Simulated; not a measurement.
# Ba3In2O6, PBE with spin-orbit coupling: a self-consistent calculation at fixed positions

Program: an electronic-structure code (development build), plane waves with its own PAW datasets. The cell matches entry 2002418 of the Crystallography Open Database, at 1.023 times its volume per atom.

## Input

Lengths are in Å, energies in eV and positions fractional. Keys for the starting density, mixing and convergence are left out.

```yaml
crystal:
  lattice:
    - [0.0, 4.218889, 0.0]
    - [4.218889, 0.0, 0.0]
    - [2.109444, 2.109444, -10.935213]
  atoms:
    - { symbol: Ba, position: [0.5, 0.5, 0.0] }
    - { symbol: Ba, position: [0.3167, 0.3167, 0.3666] }
    - { symbol: Ba, position: [0.6833, 0.6833, 0.6334] }
    - { symbol: In, position: [0.1019, 0.1019, 0.7962] }
    - { symbol: In, position: [0.8981, 0.8981, 0.2038] }
    - { symbol: O, position: [0.584, 0.084, 0.832] }
    - { symbol: O, position: [0.084, 0.584, 0.832] }
    - { symbol: O, position: [0.416, 0.916, 0.168] }
    - { symbol: O, position: [0.916, 0.416, 0.168] }
    - { symbol: O, position: [0.2, 0.2, 0.6] }
    - { symbol: O, position: [0.8, 0.8, 0.4] }
kpoints:
  mp_grid: { grid: [4, 4, 2], shift: [0.0, 0.0, 0.5] }
magnetization:
  noncollinear: true
  spin_orbit: true
scf:
  occupations: { method: fermi_dirac }
hamiltonian:
  pseudopotentials: { kind: paw_fr }
  xc: pbe
basis:
  ecutwfc: 420
```

## Result

- Free energy: -32475.7081 eV per cell, -2952.3371 eV per atom (its zero depends on the PAW datasets)
- Energy extrapolated to zero smearing: -32475.7073 eV per cell
- Valence electrons: 92
- k-points at the start of the run: 10
- Spin: spinor wavefunctions, with every site's spin moment under 0.01 μB

Electrons near each atom are the smooth valence density's integral over a sphere (radii in Å: Ba 1.40, In 1.40, O 0.95). The spheres may overlap, only waves up to 11 Å⁻¹ are summed, and the values aren't ionic charges.

| Atom | Electrons |
|---|---|
| Ba 1 | 7.41 |
| Ba 2 | 7.38 |
| Ba 3 | 7.38 |
| In 4 | 11.69 |
| In 5 | 11.69 |
| O 6 | 5.64 |
| O 7 | 5.64 |
| O 8 | 5.64 |
| O 9 | 5.64 |
| O 10 | 5.59 |
| O 11 | 5.59 |

Long-wave Fourier components of the smooth valence density, as its integral over the cell times exp(-iG·r), in electrons:

| h k l | d, Å | Re | Im |
|---|---|---|---|
| 0 0 1 | 10.935 | 6.06 | 0.00 |
| 0 0 2 | 5.468 | -20.5 | 0.00 |
| 0 1 0 | 4.143 | 8.23 | 0.00 |
| 1 0 0 | 4.143 | 8.23 | 0.00 |
| 0 1 1 | 4.143 | 8.23 | 0.00 |
| 1 0 1 | 4.143 | 8.23 | 0.00 |
| 0 1 2 | 3.651 | -10.1 | 0.00 |
| 0 1 -1 | 3.651 | -10.1 | 0.00 |
| 1 0 2 | 3.651 | -10.1 | 0.00 |
| 1 0 -1 | 3.651 | -10.1 | 0.00 |
| 0 0 3 | 3.645 | -18.2 | 0.00 |
| 0 1 3 | 3.037 | -15.6 | 0.00 |
| 0 1 -2 | 3.037 | -15.6 | 0.00 |
| 1 0 3 | 3.037 | -15.6 | 0.00 |

This state isn't known to be the ground state.
